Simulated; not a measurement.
# Pb2Ni3S2, PBEsol: a self-consistent calculation at fixed positions

Program: an electronic-structure code (development build), plane waves with its own PAW datasets. The cell is disordered. It was generated, and needn't be a real material.

## Input

Lengths are in Å, energies in eV and positions fractional. Keys for the starting density, mixing and convergence are left out.

```yaml
crystal:
  lattice:
    - [5.752262, 0.828824, -1.111315]
    - [0.731193, 5.15729, -1.257355]
    - [0.399751, -0.04319, 4.184765]
  atoms:
    - { symbol: Pb, position: [0.348633, 0.740186, 0.152505] }
    - { symbol: Pb, position: [0.84675, 0.672161, 0.069537] }
    - { symbol: Ni, position: [0.628708, 0.19867, 0.02084] }
    - { symbol: Ni, position: [0.942218, 0.063241, 0.565594] }
    - { symbol: Ni, position: [0.160419, 0.522787, 0.568187] }
    - { symbol: S, position: [0.593362, 0.472705, 0.589288] }
    - { symbol: S, position: [0.201493, 0.222032, 0.015863] }
kpoints:
  mp_grid: { grid: [3, 4, 5], shift: [0.0, 0.5, 0.0] }
magnetization:
  spin_polarized: false
scf:
  occupations: { method: fermi_dirac }
  lower_state_search: "off"
hamiltonian:
  pseudopotentials: { kind: paw }
  xc: pbesol
basis:
  ecutwfc: 420
```

## Result

- Free energy: -42692.1808 eV per cell, -6098.8830 eV per atom (its zero depends on the PAW datasets)
- Energy extrapolated to zero smearing: -42692.0867 eV per cell
- Valence electrons: 94
- k-points at the start of the run: 30
- Spin: not polarised

Electrons near each atom are the smooth valence density's integral over a sphere (radii in Å: Pb 1.40, Ni 1.38, S 1.32). The spheres may overlap, only waves up to 11 Å⁻¹ are summed, and the values aren't ionic charges.

| Atom | Electrons |
|---|---|
| Pb 1 | 12.18 |
| Pb 2 | 12.18 |
| Ni 3 | 17.45 |
| Ni 4 | 17.37 |
| Ni 5 | 17.54 |
| S 6 | 5.42 |
| S 7 | 5.34 |

Long-wave Fourier components of the smooth valence density, as its integral over the cell times exp(-iG·r), in electrons:

| h k l | d, Å | Re | Im |
|---|---|---|---|
| 1 0 0 | 5.621 | 10.2 | 2.04 |
| 0 1 0 | 4.976 | -5.25 | -3.95 |
| 1 1 0 | 4.442 | 15.2 | 20.0 |
| 0 0 1 | 4.090 | 2.06 | 0.18 |
| 0 1 -1 | 3.550 | -5.16 | -0.47 |
| 1 1 -1 | 3.384 | -3.42 | -2.88 |
| 1 0 -1 | 3.349 | -24.9 | 4.24 |
| 1 -1 0 | 3.272 | -9.24 | 10.7 |
| 1 0 1 | 3.267 | -23.6 | 24.7 |
| 0 1 1 | 2.874 | 12.1 | -2.44 |
| 2 1 0 | 2.837 | -6.88 | 7.36 |
| 2 0 0 | 2.810 | -2.09 | -6.66 |
| 1 1 1 | 2.736 | -12.9 | 1.00 |
| 1 -1 1 | 2.725 | -18.6 | -18.6 |

This state isn't known to be the ground state.
